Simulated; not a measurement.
# Sm2Si4Be4C2, PBEsol: a self-consistent calculation at fixed positions

Program: an electronic-structure code (development build), plane waves with its own PAW datasets. The cell is a slab in vacuum. It was generated, and needn't be a real material.

## Input

Lengths are in Å, energies in eV and positions fractional. Keys for the starting density, mixing and convergence are left out.

```yaml
crystal:
  lattice:
    - [3.909036, 0.0, 0.0]
    - [-0.005532, -5.154449, 0.0]
    - [0.0, 0.0, 23.12960899]
  atoms:
    - { symbol: Sm, position: [0.032093, 0.003906, 0.44998925] }
    - { symbol: Sm, position: [0.963372, 0.034684, 0.63250568] }
    - { symbol: Si, position: [0.522834, 0.26436, 0.37397015] }
    - { symbol: Si, position: [0.462593, 0.222099, 0.54427529] }
    - { symbol: Si, position: [0.499082, 0.766567, 0.36901644] }
    - { symbol: Si, position: [0.460317, 0.795278, 0.52863085] }
    - { symbol: Be, position: [0.046701, 0.491207, 0.36749432] }
    - { symbol: Be, position: [0.049762, 0.444895, 0.5299054] }
    - { symbol: Be, position: [0.502129, 0.506319, 0.46804455] }
    - { symbol: Be, position: [0.470656, 0.502075, 0.61938456] }
    - { symbol: C, position: [0.007353, 0.480765, 0.45813713] }
    - { symbol: C, position: [0.959497, 0.508279, 0.6243328] }
kpoints:
  mp_grid: { grid: [5, 4, 1], shift: [0.0, 0.5, 0.0] }
magnetization:
  spin_polarized: false
scf:
  occupations: { method: fermi_dirac, width: 0.0608 }
  lower_state_search: "off"
hamiltonian:
  pseudopotentials: { kind: paw }
  xc: pbesol
efield:
  axis: 3
  dipole_correction: true
  amplitude: 0.232
basis:
  ecutwfc: 420
```

## Result

- Free energy: -19616.5332 eV per cell, -1634.7111 eV per atom (its zero depends on the PAW datasets)
- Energy extrapolated to zero smearing: -19616.2018 eV per cell
- Valence electrons: 64
- k-points at the start of the run: 10
- Spin: not polarised

Electrons near each atom are the smooth valence density's integral over a sphere (radii in Å: Sm 1.40, Si 1.40, Be 1.31, C 1.06). The spheres may overlap, only waves up to 11 Å⁻¹ are summed, and the values aren't ionic charges.

| Atom | Electrons |
|---|---|
| Sm 1 | 13.91 |
| Sm 2 | 13.74 |
| Si 3 | 3.31 |
| Si 4 | 3.76 |
| Si 5 | 3.21 |
| Si 6 | 3.59 |
| Be 7 | 2.01 |
| Be 8 | 2.67 |
| Be 9 | 2.45 |
| Be 10 | 2.03 |
| C 11 | 3.71 |
| C 12 | 3.49 |

Long-wave Fourier components of the smooth valence density, as its integral over the cell times exp(-iG·r), in electrons:

| h k l | d, Å | Re | Im |
|---|---|---|---|
| 0 0 1 | 23.130 | -52.0 | 4.46 |
| 0 0 2 | 11.565 | 24.0 | -3.99 |
| 0 0 3 | 7.710 | 2.43 | -2.77 |
| 0 0 4 | 5.782 | -13.7 | 12.5 |
| 0 1 0 | 5.154 | 14.0 | -3.82 |
| 0 1 1 | 5.031 | -9.29 | 6.59 |
| 0 1 -1 | 5.031 | -13.3 | -0.80 |
| 0 1 2 | 4.708 | 2.26 | -4.02 |
| 0 1 -2 | 4.708 | 7.46 | 2.61 |
| 0 0 5 | 4.626 | 9.22 | -19.5 |
| 0 1 3 | 4.285 | 2.97 | -3.34 |
| 0 1 -3 | 4.285 | 0.00 | 0.51 |
| 1 0 0 | 3.909 | 19.5 | -0.58 |
| 0 0 6 | 3.855 | 1.49 | 19.4 |

This state isn't known to be the ground state.
